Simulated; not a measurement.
# Ba4Ge2Ga2N2, PBE: a self-consistent calculation at fixed positions

Program: an electronic-structure code (development build), plane waves with its own PAW datasets. The cell is strained, with displaced atoms. It was generated, and needn't be a real material.

## Input

Lengths are in Å, energies in eV and positions fractional. Keys for the starting density, mixing and convergence are left out.

```yaml
crystal:
  lattice:
    - [7.308016, 0.169934, 0.216045]
    - [0.098692, 4.065003, 0.009299]
    - [-2.774204, -0.05115, 8.894982]
  atoms:
    - { symbol: Ba, position: [0.783315, 0.254205, 0.051104] }
    - { symbol: Ba, position: [0.200021, 0.681652, 0.969719] }
    - { symbol: Ba, position: [0.81158, 0.289464, 0.624199] }
    - { symbol: Ba, position: [0.178797, 0.763595, 0.364208] }
    - { symbol: Ge, position: [0.33364, 0.236797, 0.669385] }
    - { symbol: Ge, position: [0.658636, 0.746608, 0.283505] }
    - { symbol: Ga, position: [0.423767, 0.228234, 0.246785] }
    - { symbol: Ga, position: [0.546491, 0.778895, 0.755953] }
    - { symbol: "N", position: [0.184348, 0.256132, 0.153948] }
    - { symbol: "N", position: [0.818231, 0.785555, 0.825918] }
kpoints:
  mp_grid: { grid: [3, 5, 2], shift: [0.5, 0.0, 0.0] }
magnetization:
  spin_polarized: false
scf:
  occupations: { method: fermi_dirac }
  lower_state_search: "off"
hamiltonian:
  pseudopotentials: { kind: paw }
  xc: pbe
basis:
  ecutwfc: 420
```

## Result

- Free energy: -40726.8919 eV per cell, -4072.6892 eV per atom (its zero depends on the PAW datasets)
- Energy extrapolated to zero smearing: -40726.8434 eV per cell
- Valence electrons: 104
- k-points at the start of the run: 16
- Spin: not polarised

Electrons near each atom are the smooth valence density's integral over a sphere (radii in Å: Ba 1.40, Ge 1.40, Ga 1.40, N 1.02). The spheres may overlap, only waves up to 11 Å⁻¹ are summed, and the values aren't ionic charges.

| Atom | Electrons |
|---|---|
| Ba 1 | 7.41 |
| Ba 2 | 7.47 |
| Ba 3 | 7.40 |
| Ba 4 | 7.44 |
| Ge 5 | 12.87 |
| Ge 6 | 12.87 |
| Ga 7 | 12.70 |
| Ga 8 | 12.31 |
| N 9 | 4.92 |
| N 10 | 4.71 |

Long-wave Fourier components of the smooth valence density, as its integral over the cell times exp(-iG·r), in electrons:

| h k l | d, Å | Re | Im |
|---|---|---|---|
| 0 0 1 | 8.973 | 1.32 | -2.58 |
| 1 0 0 | 7.035 | -21.4 | -1.99 |
| 1 0 -1 | 6.442 | 8.04 | 2.06 |
| 1 0 1 | 4.929 | 3.69 | 2.18 |
| 0 0 2 | 4.487 | -33.1 | -6.68 |
| 1 0 -2 | 4.351 | 33.2 | -4.48 |
| 0 1 0 | 4.062 | 1.56 | -0.43 |
| 0 1 1 | 3.704 | -3.53 | 3.56 |
| 0 1 -1 | 3.697 | 0.59 | 1.69 |
| 2 0 -1 | 3.623 | 11.0 | -6.22 |
| 1 1 0 | 3.590 | -19.9 | -0.28 |
| 2 0 0 | 3.518 | -14.7 | 1.06 |
| 1 1 -1 | 3.501 | -0.98 | 1.58 |
| 1 -1 0 | 3.449 | 12.6 | 0.63 |

This state isn't known to be the ground state.
